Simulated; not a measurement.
# CdDyAu, HSE06: a self-consistent calculation at fixed positions

Program: an electronic-structure code (development build), plane waves with its own PAW datasets. The cell is a known structure type with other elements put in, then strained and with its atoms displaced. It was generated, and needn't be a real material.

## Input

Lengths are in Å, energies in eV and positions fractional. Keys for the starting density, mixing and convergence are left out.

```yaml
crystal:
  lattice:
    - [-0.086467, 3.143848, 3.210779]
    - [3.097187, 0.017751, 3.106561]
    - [3.14419, 3.086633, -0.029252]
  atoms:
    - { symbol: Cd, position: [0.963359, 0.999911, 0.986631] }
    - { symbol: Dy, position: [0.492677, 0.521574, 0.518413], spin: 5.0 }
    - { symbol: Au, position: [0.258032, 0.25719, 0.246579] }
kpoints:
  mp_grid: { grid: [3, 3, 3], shift: [0, 0, 0] }
magnetization:
  spin_polarized: true
scf:
  occupations: { method: fermi_dirac, width: 0.0701 }
hamiltonian:
  pseudopotentials: { kind: paw }
  xc: hse06
basis:
  ecutwfc: 420
```

## Result

The hybrid ran on the mesh above. Its free energy and density were then corrected to a 5×5×5 mesh, by adding the change that a PBE run showed between the two meshes.

- Free energy: -32016.9727 eV per cell, -10672.3242 eV per atom (its zero depends on the PAW datasets)
- Valence electrons: 59
- k-points at the start of the run: 14
- Spin: collinear
- Total spin moment of the cell: about 6.2 μB

Electrons near each atom are the smooth valence density's integral over a sphere (radii in Å: Cd 1.40, Dy 1.40, Au 1.40). The spheres may overlap, only waves up to 11 Å⁻¹ are summed, and the values aren't ionic charges. The spin moments are the program's own, from other spheres that don't overlap.

| Atom | Electrons | Spin moment, μB |
|---|---|---|
| Cd 1 | 19.08 | 0.08 |
| Dy 2 | 17.95 | 5.25 |
| Au 3 | 18.31 | 0.05 |

Long-wave Fourier components of the smooth valence density, as its integral over the cell times exp(-iG·r), in electrons:

| h k l | d, Å | Re | Im |
|---|---|---|---|
| 1 0 0 | 3.729 | -0.15 | -10.9 |
| 0 0 1 | 3.639 | 1.31 | -10.7 |
| 1 1 1 | 3.597 | 1.52 | 21.0 |
| 0 1 0 | 3.570 | 0.50 | -11.5 |
| 1 1 0 | 3.171 | 14.3 | 3.22 |
| 0 1 1 | 3.162 | 14.1 | -1.75 |
| 1 0 1 | 3.106 | 13.8 | 3.74 |
| 1 0 -1 | 2.287 | 28.9 | 2.52 |
| 2 1 1 | 2.245 | 26.9 | 2.86 |
| 1 -1 0 | 2.229 | 27.9 | 4.04 |
| 1 1 2 | 2.203 | 26.7 | 0.57 |
| 1 2 1 | 2.193 | 26.7 | -0.94 |
| 0 1 -1 | 2.193 | 27.7 | -1.57 |
| 2 1 0 | 1.945 | 0.75 | 10.9 |

This state isn't known to be the ground state. A hybrid can settle in a wrong state on a partly filled d or f shell, so these values are doubtful.
